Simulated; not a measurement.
# Bi2F2Pt2, PBE with spin-orbit coupling: a self-consistent calculation at fixed positions

Program: an electronic-structure code (development build), plane waves with its own PAW datasets. The cell is a known structure type with other elements put in, at an estimated volume. It was generated, and needn't be a real material.

## Input

Lengths are in Å, energies in eV and positions fractional. Keys for the starting density, mixing and convergence are left out.

```yaml
crystal:
  lattice:
    - [3.942354, 0.0, 0.0]
    - [0.0, 3.942354, 0.0]
    - [0.0, 0.0, 6.543301]
  atoms:
    - { symbol: Bi, position: [0.0, 0.5, 0.2077] }
    - { symbol: Bi, position: [0.5, 0.0, 0.7923] }
    - { symbol: F, position: [0.0, 0.5, 0.6524] }
    - { symbol: F, position: [0.5, 0.0, 0.3476] }
    - { symbol: Pt, position: [0.0, 0.0, 0.0] }
    - { symbol: Pt, position: [0.5, 0.5, 0.0] }
kpoints:
  mp_grid: { grid: [5, 5, 3], shift: [0.5, 0.5, 0.5] }
magnetization:
  noncollinear: true
  spin_orbit: true
scf:
  occupations: { method: fermi_dirac }
hamiltonian:
  pseudopotentials: { kind: paw_fr }
  xc: pbe
basis:
  ecutwfc: 420
```

## Result

- Free energy: -51601.0617 eV per cell, -8600.1770 eV per atom (its zero depends on the PAW datasets)
- Energy extrapolated to zero smearing: -51601.0396 eV per cell
- Valence electrons: 80
- k-points at the start of the run: 12
- Spin: spinor wavefunctions, with every site's spin moment under 0.01 μB

Electrons near each atom are the smooth valence density's integral over a sphere (radii in Å: Bi 1.40, F 0.96, Pt 1.40). The spheres may overlap, only waves up to 11 Å⁻¹ are summed, and the values aren't ionic charges.

| Atom | Electrons |
|---|---|
| Bi 1 | 13.55 |
| Bi 2 | 13.55 |
| F 3 | 6.62 |
| F 4 | 6.62 |
| Pt 5 | 17.83 |
| Pt 6 | 17.83 |

Long-wave Fourier components of the smooth valence density, as its integral over the cell times exp(-iG·r), in electrons:

| h k l | d, Å | Re | Im |
|---|---|---|---|
| 0 0 1 | 6.543 | 30.9 | 0.00 |
| 0 1 1 | 3.377 | 0.00 | 7.52 |
| 0 1 -1 | 3.377 | 0.00 | -7.52 |
| 1 0 1 | 3.377 | 0.00 | -7.52 |
| 1 0 -1 | 3.377 | 0.00 | 7.52 |
| 0 0 2 | 3.272 | 4.79 | 0.00 |
| 1 1 0 | 2.788 | -4.92 | 0.00 |
| 1 -1 0 | 2.788 | -4.92 | 0.00 |
| 1 1 1 | 2.565 | 20.8 | 0.00 |
| 1 1 -1 | 2.565 | 20.8 | 0.00 |
| 1 -1 1 | 2.565 | 20.8 | 0.00 |
| 1 -1 -1 | 2.565 | 20.8 | 0.00 |
| 0 1 2 | 2.518 | 0.00 | 15.8 |
| 0 1 -2 | 2.518 | 0.00 | -15.8 |

This state isn't known to be the ground state.
